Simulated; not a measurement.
# Ga4Cl8H4, a composed functional: a self-consistent calculation at fixed positions

Program: an electronic-structure code (development build), plane waves with its own PAW datasets. The cell is strained, with displaced atoms. It was generated, and needn't be a real material.

## Input

Lengths are in Å, energies in eV and positions fractional. Keys for the starting density, mixing and convergence are left out.

```yaml
crystal:
  lattice:
    - [6.23469, 0.000592, -0.0052]
    - [3.116776, -6.033835, 0.004645]
    - [0.618815, 0.012055, -9.991351]
  atoms:
    - { symbol: Ga, position: [0.324762, 0.7398, 0.423938] }
    - { symbol: Ga, position: [0.931186, 0.722229, 0.082722] }
    - { symbol: Ga, position: [0.668447, 0.262857, 0.58789] }
    - { symbol: Ga, position: [0.072241, 0.268836, 0.91867] }
    - { symbol: Cl, position: [0.970029, 0.771497, 0.424559] }
    - { symbol: Cl, position: [0.265823, 0.78365, 0.077482] }
    - { symbol: Cl, position: [0.033839, 0.228178, 0.579586] }
    - { symbol: Cl, position: [0.735217, 0.225258, 0.920983] }
    - { symbol: Cl, position: [0.444104, 0.647236, 0.642795] }
    - { symbol: Cl, position: [0.924705, 0.647213, 0.855336] }
    - { symbol: Cl, position: [0.561896, 0.355215, 0.358083] }
    - { symbol: Cl, position: [0.076815, 0.358323, 0.144995] }
    - { symbol: H, position: [0.427971, 0.875354, 0.362666] }
    - { symbol: H, position: [0.702102, 0.880234, 0.134731] }
    - { symbol: H, position: [0.581308, 0.119828, 0.635684] }
    - { symbol: H, position: [0.301097, 0.111102, 0.867729] }
kpoints:
  mp_grid: { grid: [3, 3, 2], shift: [0.0, 0.5, 0.0] }
magnetization:
  spin_polarized: false
scf:
  occupations: { method: fermi_dirac }
  lower_state_search: "off"
hamiltonian:
  pseudopotentials: { kind: paw }
  xc: { exchange: r2scan, correlation: pbesol }
basis:
  ecutwfc: 500
```

## Result

- Free energy: -23952.5231 eV per cell, -1497.0327 eV per atom (its zero depends on the PAW datasets)
- Energy extrapolated to zero smearing: -23952.5231 eV per cell
- Valence electrons: 112
- k-points at the start of the run: 10
- Spin: not polarised

Electrons near each atom are the smooth valence density's integral over a sphere (radii in Å: Ga 1.40, Cl 1.28, H 0.66). The spheres may overlap, only waves up to 11 Å⁻¹ are summed, and the values aren't ionic charges.

| Atom | Electrons |
|---|---|
| Ga 1 | 12.35 |
| Ga 2 | 12.27 |
| Ga 3 | 12.31 |
| Ga 4 | 12.25 |
| Cl 5 | 6.30 |
| Cl 6 | 6.22 |
| Cl 7 | 6.27 |
| Cl 8 | 6.24 |
| Cl 9 | 6.27 |
| Cl 10 | 6.26 |
| Cl 11 | 6.25 |
| Cl 12 | 6.27 |
| H 13 | 0.72 |
| H 14 | 0.75 |
| H 15 | 0.77 |
| H 16 | 0.75 |

Long-wave Fourier components of the smooth valence density, as its integral over the cell times exp(-iG·r), in electrons:

| h k l | d, Å | Re | Im |
|---|---|---|---|
| 0 0 1 | 9.991 | -0.14 | 0.88 |
| 0 1 0 | 6.034 | -13.0 | 0.13 |
| 1 0 0 | 5.531 | 17.2 | -0.37 |
| 1 1 0 | 5.530 | 15.8 | -0.34 |
| 0 1 -1 | 5.171 | -20.8 | -0.77 |
| 0 1 1 | 5.160 | 19.1 | -0.27 |
| 0 0 2 | 4.995 | 29.3 | -0.97 |
| 1 0 1 | 4.960 | 19.3 | -0.32 |
| 1 1 1 | 4.955 | -21.9 | 0.40 |
| 1 1 -1 | 4.730 | -38.3 | -1.19 |
| 1 0 -1 | 4.726 | 37.1 | 0.75 |
| 0 1 -2 | 3.853 | 1.62 | 0.74 |
| 0 1 2 | 3.843 | 1.63 | 1.77 |
| 1 0 2 | 3.817 | 17.6 | -1.06 |

This state isn't known to be the ground state.
